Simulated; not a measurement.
# SrY2Bi2, revPBE: a self-consistent calculation at fixed positions

Program: an electronic-structure code (development build), plane waves with its own PAW datasets. The cell is a known structure type with other elements put in, at an estimated volume, with no exact symmetry. It was generated, and needn't be a real material.

## Input

Lengths are in Å, energies in eV and positions fractional. Keys for the starting density, mixing and convergence are left out.

```yaml
crystal:
  lattice:
    - [2.48292138, 4.27872807, -0.01524929]
    - [-2.45996414, 4.26547392, -0.03663949]
    - [0.03553086, -0.04976238, 8.12190881]
  atoms:
    - { symbol: Sr, position: [0.015936, 0.955875, 0.02178] }
    - { symbol: "Y", position: [0.387051, 0.235027, 0.610712] }
    - { symbol: "Y", position: [0.707404, 0.627309, 0.367148] }
    - { symbol: Bi, position: [0.258226, 0.361102, 0.205669] }
    - { symbol: Bi, position: [0.651956, 0.633226, 0.684027] }
kpoints:
  mp_grid: { grid: [4, 4, 3], shift: [0.0, 0.5, 0.0] }
magnetization:
  spin_polarized: false
scf:
  occupations: { method: fermi_dirac }
  lower_state_search: "off"
hamiltonian:
  pseudopotentials: { kind: paw }
  xc: revpbe
basis:
  ecutwfc: 420
```

## Result

- Free energy: -36071.4063 eV per cell, -7214.2813 eV per atom (its zero depends on the PAW datasets)
- Energy extrapolated to zero smearing: -36071.3180 eV per cell
- Valence electrons: 62
- k-points at the start of the run: 24
- Spin: not polarised

Electrons near each atom are the smooth valence density's integral over a sphere (radii in Å: Sr 1.40, Y 1.40, Bi 1.40). The spheres may overlap, only waves up to 11 Å⁻¹ are summed, and the values aren't ionic charges.

| Atom | Electrons |
|---|---|
| Sr 1 | 8.05 |
| Y 2 | 9.03 |
| Y 3 | 9.13 |
| Bi 4 | 13.15 |
| Bi 5 | 13.29 |

Long-wave Fourier components of the smooth valence density, as its integral over the cell times exp(-iG·r), in electrons:

| h k l | d, Å | Re | Im |
|---|---|---|---|
| 0 0 1 | 8.121 | -7.13 | -2.85 |
| 1 0 0 | 4.288 | -7.81 | -0.27 |
| 1 1 0 | 4.272 | -12.8 | -3.28 |
| 0 1 0 | 4.268 | -12.3 | -0.47 |
| 0 0 2 | 4.061 | -9.22 | -14.8 |
| 1 1 -1 | 3.800 | 2.11 | 3.45 |
| 0 1 -1 | 3.800 | 15.1 | -4.73 |
| 1 0 1 | 3.795 | 3.37 | -15.1 |
| 1 0 -1 | 3.790 | 22.4 | -0.02 |
| 1 1 1 | 3.762 | 18.7 | 10.6 |
| 0 1 1 | 3.757 | 2.86 | 1.43 |
| 0 1 -2 | 2.962 | 19.8 | -0.19 |
| 1 1 -2 | 2.961 | 4.51 | -1.68 |
| 1 0 2 | 2.951 | -0.72 | 5.67 |

This state isn't known to be the ground state.
